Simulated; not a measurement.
# Ba2Si2Nd, r2SCAN0: a self-consistent calculation at fixed positions

Program: an electronic-structure code (development build), plane waves with its own PAW datasets. The cell is a known structure type with other elements put in, at an estimated volume. It was generated, and needn't be a real material.

## Input

Lengths are in Å, energies in eV and positions fractional. Keys for the starting density, mixing and convergence are left out.

```yaml
crystal:
  lattice:
    - [0.0, 4.82319046, 0.0]
    - [4.82319046, 0.0, 0.0]
    - [2.41159573, 2.41159573, -5.72636812]
  atoms:
    - { symbol: Ba, position: [0.75, 0.25, 0.5] }
    - { symbol: Ba, position: [0.25, 0.75, 0.5] }
    - { symbol: Si, position: [0.3877, 0.3877, 0.2246] }
    - { symbol: Si, position: [0.6123, 0.6123, 0.7754] }
    - { symbol: Nd, position: [0.0, 0.0, 0.0], spin: 3.0 }
kpoints:
  mp_grid: { grid: [2, 2, 2], shift: [0, 0, 0] }
magnetization:
  spin_polarized: true
scf:
  occupations: { method: fermi_dirac }
hamiltonian:
  pseudopotentials: { kind: paw }
  xc: r2scan0
basis:
  ecutwfc: 500
```

## Result

The hybrid ran on the mesh above. Its free energy and density were then corrected to a 4×4×3 mesh, by adding the change that an r2SCAN run showed between the two meshes.

- Free energy: -20548.2365 eV per cell, -4109.6473 eV per atom (its zero depends on the PAW datasets)
- Valence electrons: 42
- Spin: collinear
- Total spin moment of the cell: about 3.9 μB

Electrons near each atom are the smooth valence density's integral over a sphere (radii in Å: Ba 1.40, Si 1.40, Nd 1.40). The spheres may overlap, only waves up to 11 Å⁻¹ are summed, and the values aren't ionic charges. The spin moments are the program's own, from other spheres that don't overlap.

| Atom | Electrons | Spin moment, μB |
|---|---|---|
| Ba 1 | 7.64 | -0.02 |
| Ba 2 | 7.64 | -0.02 |
| Si 3 | 3.39 | -0.15 |
| Si 4 | 3.39 | -0.15 |
| Nd 5 | 11.57 | 3.85 |

Long-wave Fourier components of the smooth valence density, as its integral over the cell times exp(-iG·r), in electrons:

| h k l | d, Å | Re | Im |
|---|---|---|---|
| 0 0 1 | 5.726 | -2.49 | 0.00 |
| 0 1 0 | 4.445 | 5.90 | 0.00 |
| 0 1 1 | 4.445 | 5.89 | 0.00 |
| 1 0 0 | 4.445 | 5.90 | 0.00 |
| 1 0 1 | 4.445 | 5.90 | 0.00 |
| 1 1 1 | 3.410 | 2.33 | 0.00 |
| 1 -1 0 | 3.410 | 2.35 | 0.00 |
| 0 1 2 | 2.993 | 7.90 | 0.00 |
| 0 1 -1 | 2.993 | 7.90 | 0.00 |
| 1 0 2 | 2.993 | 7.90 | 0.00 |
| 1 0 -1 | 2.993 | 7.90 | 0.00 |
| 1 1 0 | 2.930 | 13.1 | 0.00 |
| 1 1 2 | 2.930 | 13.1 | 0.00 |
| 1 -1 1 | 2.930 | 13.1 | 0.00 |

A later search on this cell and these settings reached a lower state, so the state above isn't the ground state. A hybrid can settle in a wrong state on a partly filled d or f shell, so these values are doubtful.
